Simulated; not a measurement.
# Cu2F4, r2SCAN: a self-consistent calculation at fixed positions

Program: an electronic-structure code (development build), plane waves with its own PAW datasets. The cell is a known structure type with other elements put in, at an estimated volume. It was generated, and needn't be a real material.

## Input

Lengths are in Å, energies in eV and positions fractional. Keys for the starting density, mixing and convergence are left out.

```yaml
crystal:
  lattice:
    - [4.69395851, 0.0, 0.0]
    - [0.0, 4.69395851, 0.0]
    - [0.0, 0.0, 3.0855815]
  atoms:
    - { symbol: Cu, position: [0.0, 0.0, 0.0], spin: 1.0 }
    - { symbol: Cu, position: [0.5, 0.5, 0.5], spin: 1.0 }
    - { symbol: F, position: [0.304, 0.304, 0.0] }
    - { symbol: F, position: [0.696, 0.696, 0.0] }
    - { symbol: F, position: [0.804, 0.196, 0.5] }
    - { symbol: F, position: [0.196, 0.804, 0.5] }
kpoints:
  mp_grid: { grid: [4, 4, 6], shift: [0.0, 0.0, 0.5] }
magnetization:
  spin_polarized: true
scf:
  occupations: { method: fermi_dirac }
hamiltonian:
  pseudopotentials: { kind: paw }
  xc: r2scan
basis:
  ecutwfc: 500
```

## Result

- Free energy: -16500.5771 eV per cell, -2750.0962 eV per atom (its zero depends on the PAW datasets)
- Energy extrapolated to zero smearing: -16500.5324 eV per cell
- Valence electrons: 66
- k-points at the start of the run: 18
- Spin: collinear
- Total spin moment of the cell: about 2.0 μB

Electrons near each atom are the smooth valence density's integral over a sphere (radii in Å: Cu 1.40, F 0.96). The spheres may overlap, only waves up to 11 Å⁻¹ are summed, and the values aren't ionic charges. The spin moments are the program's own, from other spheres that don't overlap.

| Atom | Electrons | Spin moment, μB |
|---|---|---|
| Cu 1 | 18.72 | 0.77 |
| Cu 2 | 18.72 | 0.77 |
| F 3 | 6.74 | 0.12 |
| F 4 | 6.74 | 0.12 |
| F 5 | 6.74 | 0.12 |
| F 6 | 6.74 | 0.12 |

Long-wave Fourier components of the smooth valence density, as its integral over the cell times exp(-iG·r), in electrons:

| h k l | d, Å | Re | Im |
|---|---|---|---|
| 1 1 0 | 3.319 | 32.4 | 0.00 |
| 1 -1 0 | 3.319 | 32.4 | 0.00 |
| 0 1 1 | 2.578 | 20.2 | 0.00 |
| 0 1 -1 | 2.578 | 20.2 | 0.00 |
| 1 0 1 | 2.578 | 20.2 | 0.00 |
| 1 0 -1 | 2.578 | 20.2 | 0.00 |
| 0 2 0 | 2.347 | 11.0 | 0.00 |
| 2 0 0 | 2.347 | 11.0 | 0.00 |
| 1 1 1 | 2.260 | -16.0 | 0.00 |
| 1 1 -1 | 2.260 | -16.0 | 0.00 |
| 1 -1 1 | 2.260 | 16.0 | 0.00 |
| 1 -1 -1 | 2.260 | 16.0 | 0.00 |
| 1 2 0 | 2.099 | 9.95 | 0.00 |
| 1 -2 0 | 2.099 | -9.95 | 0.00 |

This state isn't known to be the ground state.
